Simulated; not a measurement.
# Li2Br4Rb2, r2SCAN with spin-orbit coupling: a self-consistent calculation at fixed positions

Program: an electronic-structure code (development build), plane waves with its own PAW datasets. The cell is strained, with displaced atoms. It was generated, and needn't be a real material.

## Input

Lengths are in Å, energies in eV and positions fractional. Keys for the starting density, mixing and convergence are left out.

```yaml
crystal:
  lattice:
    - [-0.063376, 4.434771, -0.062192]
    - [7.794478, -2.327175, -0.083603]
    - [0.116125, 0.109077, -7.740326]
  atoms:
    - { symbol: Li, position: [0.104117, 0.215282, 0.253067] }
    - { symbol: Li, position: [0.895775, 0.785864, 0.752667] }
    - { symbol: Br, position: [0.998089, 0.007303, 0.999308] }
    - { symbol: Br, position: [0.981102, 0.000804, 0.498725] }
    - { symbol: Br, position: [0.320217, 0.604871, 0.744885] }
    - { symbol: Br, position: [0.686462, 0.395273, 0.245096] }
    - { symbol: Rb, position: [0.622351, 0.253507, 0.762327] }
    - { symbol: Rb, position: [0.369107, 0.740551, 0.255403] }
kpoints:
  mp_grid: { grid: [4, 3, 3], shift: [0.5, 0.5, 0.5] }
magnetization:
  noncollinear: true
  spin_orbit: true
scf:
  occupations: { method: fermi_dirac }
hamiltonian:
  pseudopotentials: { kind: paw_fr }
  xc: r2scan
basis:
  ecutwfc: 500
```

## Result

- Free energy: -18130.7622 eV per cell, -2266.3453 eV per atom (its zero depends on the PAW datasets)
- Energy extrapolated to zero smearing: -18130.7622 eV per cell
- Valence electrons: 52
- k-points at the start of the run: 18
- Spin: spinor wavefunctions, with every site's spin moment under 0.01 μB

Electrons near each atom are the smooth valence density's integral over a sphere (radii in Å: Li 1.40, Br 1.40, Rb 1.40). The spheres may overlap, only waves up to 11 Å⁻¹ are summed, and the values aren't ionic charges.

| Atom | Electrons |
|---|---|
| Li 1 | 2.64 |
| Li 2 | 2.59 |
| Br 3 | 6.15 |
| Br 4 | 6.15 |
| Br 5 | 6.12 |
| Br 6 | 6.12 |
| Rb 7 | 7.45 |
| Rb 8 | 7.45 |

Long-wave Fourier components of the smooth valence density, as its integral over the cell times exp(-iG·r), in electrons:

| h k l | d, Å | Re | Im |
|---|---|---|---|
| 0 1 0 | 7.758 | 3.16 | -0.34 |
| 0 0 1 | 7.735 | 0.31 | -0.04 |
| 0 1 1 | 5.563 | 2.15 | -0.87 |
| 0 1 -1 | 5.396 | -2.14 | -1.35 |
| 1 -1 0 | 4.295 | 2.32 | 0.85 |
| 1 0 0 | 4.229 | 0.59 | 0.47 |
| 0 2 0 | 3.879 | -3.84 | -0.82 |
| 0 0 2 | 3.868 | -14.8 | 0.93 |
| 1 -1 1 | 3.786 | 2.13 | -0.77 |
| 1 0 1 | 3.768 | -2.65 | -0.12 |
| 1 -1 -1 | 3.724 | -2.45 | -1.21 |
| 1 0 -1 | 3.656 | 2.42 | 0.62 |
| 0 2 1 | 3.510 | 4.55 | -0.04 |
| 0 1 2 | 3.504 | 13.4 | 0.23 |

This state isn't known to be the ground state.
